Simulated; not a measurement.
# GdNi2Al3, a composed functional: a self-consistent calculation at fixed positions

Program: an electronic-structure code (development build), plane waves with its own PAW datasets. The cell is a known structure type with other elements put in, at an estimated volume. It was generated, and needn't be a real material.

## Input

Lengths are in Å, energies in eV and positions fractional. Keys for the starting density, mixing and convergence are left out.

```yaml
crystal:
  lattice:
    - [5.191336, 0.0, 0.0]
    - [-2.595668, 4.495833, 0.0]
    - [0.0, 0.0, 4.037716]
  atoms:
    - { symbol: Gd, position: [0.0, 0.0, 0.0] }
    - { symbol: Ni, position: [0.3333, 0.6667, 0.0] }
    - { symbol: Ni, position: [0.6666, 0.3333, 0.0] }
    - { symbol: Al, position: [0.5, 0.0, 0.5] }
    - { symbol: Al, position: [0.5, 0.5, 0.5] }
    - { symbol: Al, position: [0.0, 0.5, 0.5] }
kpoints:
  mp_grid: { grid: [4, 4, 5], shift: [0.0, 0.0, 0.0] }
magnetization:
  spin_polarized: false
scf:
  occupations: { method: tetrahedron }
  lower_state_search: "off"
hamiltonian:
  pseudopotentials: { kind: paw }
  xc: { exchange: slater, correlation: lyp }
basis:
  ecutwfc: 420
```

## Result

- Free energy: -22029.5482 eV per cell, -3671.5914 eV per atom (its zero depends on the PAW datasets)
- Valence electrons: 63
- k-points at the start of the run: 21
- Spin: not polarised

Electrons near each atom are the smooth valence density's integral over a sphere (radii in Å: Gd 1.40, Ni 1.38, Al 1.40). The spheres may overlap, only waves up to 11 Å⁻¹ are summed, and the values aren't ionic charges.

| Atom | Electrons |
|---|---|
| Gd 1 | 15.88 |
| Ni 2 | 17.79 |
| Ni 3 | 17.79 |
| Al 4 | 2.46 |
| Al 5 | 2.46 |
| Al 6 | 2.46 |

Long-wave Fourier components of the smooth valence density, as its integral over the cell times exp(-iG·r), in electrons:

| h k l | d, Å | Re | Im |
|---|---|---|---|
| 0 1 0 | 4.496 | -3.52 | 0.00 |
| 1 0 0 | 4.496 | -3.53 | 0.00 |
| 1 -1 0 | 4.496 | -3.53 | 0.00 |
| 0 0 1 | 4.038 | 39.9 | 0.00 |
| 0 1 1 | 3.004 | -2.59 | 0.00 |
| 0 1 -1 | 3.004 | -2.59 | 0.00 |
| 1 0 1 | 3.004 | -2.59 | 0.00 |
| 1 0 -1 | 3.004 | -2.59 | 0.00 |
| 1 -1 1 | 3.004 | -2.59 | 0.00 |
| 1 -1 -1 | 3.004 | -2.59 | 0.00 |
| 1 1 0 | 2.596 | 34.0 | 0.01 |
| 1 -2 0 | 2.596 | 34.0 | 0.01 |
| 2 -1 0 | 2.596 | 34.0 | 0.02 |
| 0 2 0 | 2.248 | -3.73 | 0.00 |

This state isn't known to be the ground state.
